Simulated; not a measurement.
# Tm4Ge4Mn4, a composed functional: a self-consistent calculation at fixed positions

Program: an electronic-structure code (development build), plane waves with its own PAW datasets. The cell is a known structure type with other elements put in, then strained and with its atoms displaced. It was generated, and needn't be a real material.

## Input

Lengths are in Å, energies in eV and positions fractional. Keys for the starting density, mixing and convergence are left out.

```yaml
crystal:
  lattice:
    - [6.876321, -0.003554, -0.000863]
    - [-0.002064, 3.994646, -0.000838]
    - [-0.000992, -0.001658, 7.905103]
  atoms:
    - { symbol: Tm, position: [0.023898, 0.264618, 0.680963] }
    - { symbol: Tm, position: [0.445397, 0.763868, 0.193044] }
    - { symbol: Tm, position: [0.542808, 0.205641, 0.797942] }
    - { symbol: Tm, position: [0.991677, 0.710541, 0.355687] }
    - { symbol: Ge, position: [0.290567, 0.215746, 0.398966] }
    - { symbol: Ge, position: [0.187637, 0.734422, 0.832527] }
    - { symbol: Ge, position: [0.766616, 0.220952, 0.131392] }
    - { symbol: Ge, position: [0.737215, 0.787455, 0.637537] }
    - { symbol: Mn, position: [0.111761, 0.262685, 0.06499] }
    - { symbol: Mn, position: [0.383113, 0.754172, 0.529895] }
    - { symbol: Mn, position: [0.648835, 0.24514, 0.430952] }
    - { symbol: Mn, position: [0.898508, 0.70846, 0.919053] }
kpoints:
  mp_grid: { grid: [3, 5, 3], shift: [0.0, 0.5, 0.0] }
magnetization:
  spin_polarized: false
scf:
  occupations: { method: fermi_dirac }
  lower_state_search: standard
hamiltonian:
  pseudopotentials: { kind: paw }
  xc: { exchange: r2scan, correlation: pbe }
basis:
  ecutwfc: 500
```

## Result

- Free energy: -84499.9641 eV per cell, -7041.6637 eV per atom (its zero depends on the PAW datasets)
- Energy extrapolated to zero smearing: -84499.2267 eV per cell
- Valence electrons: 208
- k-points at the start of the run: 23
- Spin: not polarised

Electrons near each atom are the smooth valence density's integral over a sphere (radii in Å: Tm 1.40, Ge 1.40, Mn 1.40). The spheres may overlap, only waves up to 11 Å⁻¹ are summed, and the values aren't ionic charges.

| Atom | Electrons |
|---|---|
| Tm 1 | 21.18 |
| Tm 2 | 20.97 |
| Tm 3 | 20.98 |
| Tm 4 | 20.92 |
| Ge 5 | 13.53 |
| Ge 6 | 13.53 |
| Ge 7 | 13.14 |
| Ge 8 | 13.42 |
| Mn 9 | 14.36 |
| Mn 10 | 14.80 |
| Mn 11 | 14.55 |
| Mn 12 | 14.82 |

Long-wave Fourier components of the smooth valence density, as its integral over the cell times exp(-iG·r), in electrons:

| h k l | d, Å | Re | Im |
|---|---|---|---|
| 0 0 1 | 7.905 | -13.5 | 4.91 |
| 1 0 0 | 6.876 | 6.96 | -1.07 |
| 1 0 -1 | 5.189 | 15.3 | -6.10 |
| 1 0 1 | 5.188 | 2.41 | 10.5 |
| 0 1 0 | 3.995 | 3.02 | -0.11 |
| 0 0 2 | 3.953 | -16.1 | 6.54 |
| 0 1 -1 | 3.566 | -14.3 | -5.98 |
| 0 1 1 | 3.565 | 11.2 | -1.85 |
| 1 -1 0 | 3.456 | -25.5 | 0.14 |
| 1 1 0 | 3.453 | -6.70 | 5.51 |
| 2 0 0 | 3.438 | 26.5 | -2.89 |
| 1 0 -2 | 3.427 | -2.63 | -6.13 |
| 1 0 2 | 3.426 | 15.3 | 3.76 |
| 1 -1 1 | 3.167 | 0.29 | 7.40 |

This state isn't known to be the ground state.
